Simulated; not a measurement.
# S2O8Mn2, PBE: a self-consistent calculation at fixed positions

Program: an electronic-structure code (development build), plane waves with its own PAW datasets. The cell is strained, with displaced atoms. It was generated, and needn't be a real material.

## Input

Lengths are in Å, energies in eV and positions fractional. Keys for the starting density, mixing and convergence are left out.

```yaml
crystal:
  lattice:
    - [2.633052, 4.108006, 0.001058]
    - [2.65709, -4.123741, -0.004351]
    - [0.004282, -0.004604, -6.890528]
  atoms:
    - { symbol: S, position: [0.346133, 0.635765, 0.740043] }
    - { symbol: S, position: [0.667712, 0.359671, 0.249637] }
    - { symbol: O, position: [0.235619, 0.744957, 0.932746] }
    - { symbol: O, position: [0.753192, 0.24524, 0.446296] }
    - { symbol: O, position: [0.740728, 0.245627, 0.056341] }
    - { symbol: O, position: [0.213034, 0.715082, 0.557325] }
    - { symbol: Mn, position: [0.995566, 0.998602, 0.000516] }
    - { symbol: Mn, position: [0.998892, 0.98938, 0.501566] }
    - { symbol: O, position: [0.701333, 0.756869, 0.752554] }
    - { symbol: O, position: [0.305816, 0.221164, 0.231413] }
    - { symbol: O, position: [0.767459, 0.718875, 0.257417] }
    - { symbol: O, position: [0.216069, 0.279689, 0.750975] }
kpoints:
  mp_grid: { grid: [4, 4, 3], shift: [0.5, 0.5, 0.5] }
magnetization:
  spin_polarized: false
scf:
  occupations: { method: fermi_dirac }
  lower_state_search: "off"
hamiltonian:
  pseudopotentials: { kind: paw }
  xc: pbe
basis:
  ecutwfc: 420
```

## Result

- Free energy: -14131.2719 eV per cell, -1177.6060 eV per atom (its zero depends on the PAW datasets)
- Energy extrapolated to zero smearing: -14131.0238 eV per cell
- Valence electrons: 90
- k-points at the start of the run: 24
- Spin: not polarised

Electrons near each atom are the smooth valence density's integral over a sphere (radii in Å: S 1.32, O 0.95, Mn 1.40). The spheres may overlap, only waves up to 11 Å⁻¹ are summed, and the values aren't ionic charges.

| Atom | Electrons |
|---|---|
| S 1 | 8.31 |
| S 2 | 8.16 |
| O 3 | 5.74 |
| O 4 | 5.75 |
| O 5 | 5.80 |
| O 6 | 5.82 |
| Mn 7 | 14.21 |
| Mn 8 | 14.22 |
| O 9 | 5.77 |
| O 10 | 5.75 |
| O 11 | 5.73 |
| O 12 | 5.77 |

Long-wave Fourier components of the smooth valence density, as its integral over the cell times exp(-iG·r), in electrons:

| h k l | d, Å | Re | Im |
|---|---|---|---|
| 0 0 1 | 6.891 | 0.10 | 0.60 |
| 0 1 0 | 4.462 | 18.0 | 0.79 |
| 1 0 0 | 4.438 | 20.4 | 0.83 |
| 1 -1 0 | 4.116 | 20.0 | -1.04 |
| 0 1 1 | 3.748 | -10.7 | -2.72 |
| 0 1 -1 | 3.743 | 12.9 | -0.36 |
| 1 0 1 | 3.732 | 11.4 | 0.87 |
| 1 0 -1 | 3.731 | -13.8 | -1.62 |
| 1 -1 -1 | 3.535 | 13.1 | -0.25 |
| 1 -1 1 | 3.531 | -12.0 | 0.16 |
| 0 0 2 | 3.445 | 11.9 | -0.79 |
| 0 1 2 | 2.729 | 20.2 | 0.23 |
| 0 1 -2 | 2.725 | 23.7 | -0.08 |
| 1 0 2 | 2.722 | 22.6 | 0.73 |

This state isn't known to be the ground state.
